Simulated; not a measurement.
# Co2O6Y2, PBE: a self-consistent calculation at fixed positions

Program: an electronic-structure code (development build), plane waves with its own PAW datasets. The cell is a known structure type with other elements put in, at an estimated volume. It was generated, and needn't be a real material.

## Input

Lengths are in Å, energies in eV and positions fractional. Keys for the starting density, mixing and convergence are left out.

```yaml
crystal:
  lattice:
    - [3.88254207, 0.0, 0.0]
    - [0.0, 3.88254207, 0.0]
    - [0.0, 0.0, 7.76508415]
  atoms:
    - { symbol: Co, position: [0.0, 0.0, 0.0], spin: 4.0 }
    - { symbol: Co, position: [0.0, 0.0, 0.5], spin: 4.0 }
    - { symbol: O, position: [0.5, 0.0, 0.0] }
    - { symbol: O, position: [0.5, 0.0, 0.5] }
    - { symbol: O, position: [0.0, 0.5, 0.0] }
    - { symbol: O, position: [0.0, 0.5, 0.5] }
    - { symbol: O, position: [0.0, 0.0, 0.25] }
    - { symbol: O, position: [0.0, 0.0, 0.75] }
    - { symbol: "Y", position: [0.5, 0.5, 0.25] }
    - { symbol: "Y", position: [0.5, 0.5, 0.75] }
kpoints:
  mp_grid: { grid: [5, 5, 3], shift: [0.0, 0.0, 0.5] }
magnetization:
  spin_polarized: true
scf:
  occupations: { method: fermi_dirac, width: 0.0169 }
hamiltonian:
  pseudopotentials: { kind: paw }
  xc: pbe
basis:
  ecutwfc: 420
```

## Result

- Free energy: -21359.0427 eV per cell, -2135.9043 eV per atom (its zero depends on the PAW datasets)
- Energy extrapolated to zero smearing: -21359.0374 eV per cell
- Valence electrons: 92
- k-points at the start of the run: 38 (the crystal's symmetry wasn't imposed)
- Spin: collinear
- Total spin moment of the cell: about 2.6 μB

Electrons near each atom are the smooth valence density's integral over a sphere (radii in Å: Co 1.39, O 0.95, Y 1.40). The spheres may overlap, only waves up to 11 Å⁻¹ are summed, and the values aren't ionic charges. The spin moments are the program's own, from other spheres that don't overlap.

| Atom | Electrons | Spin moment, μB |
|---|---|---|
| Co 1 | 17.60 | 1.19 |
| Co 2 | 17.60 | 1.19 |
| O 3 | 5.64 | -0.01 |
| O 4 | 5.64 | -0.01 |
| O 5 | 5.64 | 0.01 |
| O 6 | 5.64 | 0.01 |
| O 7 | 5.64 | 0.03 |
| O 8 | 5.64 | 0.03 |
| Y 9 | 8.52 | 0.00 |
| Y 10 | 8.52 | 0.00 |

Long-wave Fourier components of the smooth valence density, as the integral over the cell of the density times exp(-iG·r), in electrons:

| h k l | d, Å | Re | Im |
|---|---|---|---|
| 0 0 2 | 3.882 | 24.7 | 0.00 |
| 0 1 0 | 3.882 | 24.7 | 0.00 |
| 1 0 0 | 3.882 | 24.7 | 0.00 |
| 0 1 2 | 2.745 | 24.6 | 0.00 |
| 0 1 -2 | 2.745 | 24.6 | 0.00 |
| 1 0 2 | 2.745 | 24.5 | 0.00 |
| 1 0 -2 | 2.745 | 24.5 | 0.00 |
| 1 1 0 | 2.745 | 24.6 | 0.00 |
| 1 -1 0 | 2.745 | 24.6 | 0.00 |
| 1 1 2 | 2.242 | -6.95 | 0.00 |
| 1 1 -2 | 2.242 | -6.95 | 0.00 |
| 1 -1 2 | 2.242 | -6.95 | 0.00 |
| 1 -1 -2 | 2.242 | -6.95 | 0.00 |
| 1 0 3 | 2.154 | -0.05 | 0.00 |

This state isn't known to be the ground state.
